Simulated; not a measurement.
# Mo2O4, r2SCAN: a self-consistent calculation at fixed positions

Program: an electronic-structure code (development build), plane waves with its own PAW datasets. The cell is a known structure type with other elements put in, at an estimated volume. It was generated, and needn't be a real material.

## Input

Lengths are in Å, energies in eV and positions fractional. Keys for the starting density, mixing and convergence are left out.

```yaml
crystal:
  lattice:
    - [4.5982252, 0.0, 0.0]
    - [0.0, 4.5982252, 0.0]
    - [0.0, 0.0, 3.02265104]
  atoms:
    - { symbol: Mo, position: [0.0, 0.0, 0.0], spin: 2.0 }
    - { symbol: Mo, position: [0.5, 0.5, 0.5], spin: 2.0 }
    - { symbol: O, position: [0.304, 0.304, 0.0] }
    - { symbol: O, position: [0.696, 0.696, 0.0] }
    - { symbol: O, position: [0.804, 0.196, 0.5] }
    - { symbol: O, position: [0.196, 0.804, 0.5] }
kpoints:
  mp_grid: { grid: [4, 4, 6], shift: [0.5, 0.5, 0.5] }
magnetization:
  spin_polarized: true
scf:
  occupations: { method: fermi_dirac, width: 0.0364 }
hamiltonian:
  pseudopotentials: { kind: paw }
  xc: r2scan
basis:
  ecutwfc: 500
```

## Result

- Free energy: -12210.8151 eV per cell, -2035.1359 eV per atom (its zero depends on the PAW datasets)
- Energy extrapolated to zero smearing: -12210.8120 eV per cell
- Valence electrons: 52
- k-points at the start of the run: 9
- Spin: collinear
- Total spin moment of the cell: about 4.0 μB

Electrons near each atom are the smooth valence density's integral over a sphere (radii in Å: Mo 1.40, O 0.95). The spheres may overlap, only waves up to 11 Å⁻¹ are summed, and the values aren't ionic charges. The spin moments are the program's own, from other spheres that don't overlap.

| Atom | Electrons | Spin moment, μB |
|---|---|---|
| Mo 1 | 13.41 | 1.13 |
| Mo 2 | 13.41 | 1.13 |
| O 3 | 5.88 | 0.04 |
| O 4 | 5.88 | 0.04 |
| O 5 | 5.88 | 0.04 |
| O 6 | 5.88 | 0.04 |

Long-wave Fourier components of the smooth valence density, as its integral over the cell times exp(-iG·r), in electrons:

| h k l | d, Å | Re | Im |
|---|---|---|---|
| 1 1 0 | 3.251 | 18.4 | 0.00 |
| 1 -1 0 | 3.251 | 18.4 | 0.00 |
| 0 1 1 | 2.526 | 7.24 | 0.00 |
| 0 1 -1 | 2.526 | 7.24 | 0.00 |
| 1 0 1 | 2.526 | 7.24 | 0.00 |
| 1 0 -1 | 2.526 | 7.24 | 0.00 |
| 0 2 0 | 2.299 | -0.12 | 0.00 |
| 2 0 0 | 2.299 | -0.12 | 0.00 |
| 1 1 1 | 2.214 | -12.3 | 0.00 |
| 1 1 -1 | 2.214 | -12.3 | 0.00 |
| 1 -1 1 | 2.214 | 12.3 | 0.00 |
| 1 -1 -1 | 2.214 | 12.3 | 0.00 |
| 1 2 0 | 2.056 | 7.58 | 0.00 |
| 1 -2 0 | 2.056 | -7.58 | 0.00 |

This state isn't known to be the ground state.
